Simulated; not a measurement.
# Be2C2O6, a composed functional: a self-consistent calculation at fixed positions

Program: an electronic-structure code (development build), plane waves with its own PAW datasets. The cell is a known structure type with other elements put in, then strained and with its atoms displaced. It was generated, and needn't be a real material.

## Input

Lengths are in Å, energies in eV and positions fractional. Keys for the starting density, mixing and convergence are left out.

```yaml
crystal:
  lattice:
    - [2.223468, 3.853153, 0.000134]
    - [-2.222492, 3.852589, -0.001535]
    - [0.001577, -2.569503, 5.069674]
  atoms:
    - { symbol: Be, position: [0.987666, 0.009367, 0.996699] }
    - { symbol: Be, position: [0.484284, 0.503154, 0.481647] }
    - { symbol: C, position: [0.244189, 0.26847, 0.750041] }
    - { symbol: C, position: [0.763801, 0.750045, 0.256535] }
    - { symbol: O, position: [0.492776, 0.994645, 0.742758] }
    - { symbol: O, position: [0.252552, 0.510828, 0.756996] }
    - { symbol: O, position: [0.99503, 0.233626, 0.755983] }
    - { symbol: O, position: [0.498736, 0.013336, 0.263693] }
    - { symbol: O, position: [0.746871, 0.489957, 0.245129] }
    - { symbol: O, position: [0.992973, 0.754266, 0.237864] }
kpoints:
  mp_grid: { grid: [5, 5, 4], shift: [0.0, 0.0, 0.5] }
magnetization:
  spin_polarized: false
scf:
  occupations: { method: fermi_dirac }
  lower_state_search: "off"
hamiltonian:
  pseudopotentials: { kind: paw }
  xc: { exchange: b88, correlation: vwn5 }
basis:
  ecutwfc: 420
```

## Result

- Free energy: -4158.5018 eV per cell, -415.8502 eV per atom (its zero depends on the PAW datasets)
- Energy extrapolated to zero smearing: -4158.5018 eV per cell
- Valence electrons: 48
- k-points at the start of the run: 50
- Spin: not polarised

Electrons near each atom are the smooth valence density's integral over a sphere (radii in Å: Be 1.31, C 1.06, O 0.95). The spheres may overlap, only waves up to 11 Å⁻¹ are summed, and the values aren't ionic charges.

| Atom | Electrons |
|---|---|
| Be 1 | 1.44 |
| Be 2 | 1.38 |
| C 3 | 7.93 |
| C 4 | 8.09 |
| O 5 | 6.23 |
| O 6 | 6.37 |
| O 7 | 6.15 |
| O 8 | 6.21 |
| O 9 | 6.21 |
| O 10 | 6.40 |

Long-wave Fourier components of the smooth valence density, as its integral over the cell times exp(-iG·r), in electrons:

| h k l | d, Å | Re | Im |
|---|---|---|---|
| 0 0 1 | 5.069 | 0.20 | -0.03 |
| 1 1 -1 | 3.735 | 0.02 | -0.50 |
| 1 0 0 | 3.734 | 0.09 | 0.14 |
| 0 1 0 | 3.732 | 0.43 | -0.27 |
| 1 1 0 | 3.436 | -11.9 | 0.41 |
| 0 1 -1 | 3.436 | -13.0 | -0.14 |
| 1 0 -1 | 3.435 | -12.3 | -0.04 |
| 1 1 -2 | 2.707 | 10.9 | 0.06 |
| 1 0 1 | 2.706 | 13.7 | -0.11 |
| 0 1 1 | 2.704 | 10.4 | 0.28 |
| 0 0 2 | 2.535 | -27.2 | 0.34 |
| 0 1 -2 | 2.388 | -1.00 | -0.07 |
| 1 1 1 | 2.387 | 1.18 | 0.73 |
| 1 0 -2 | 2.386 | -0.54 | 0.56 |

This state isn't known to be the ground state.
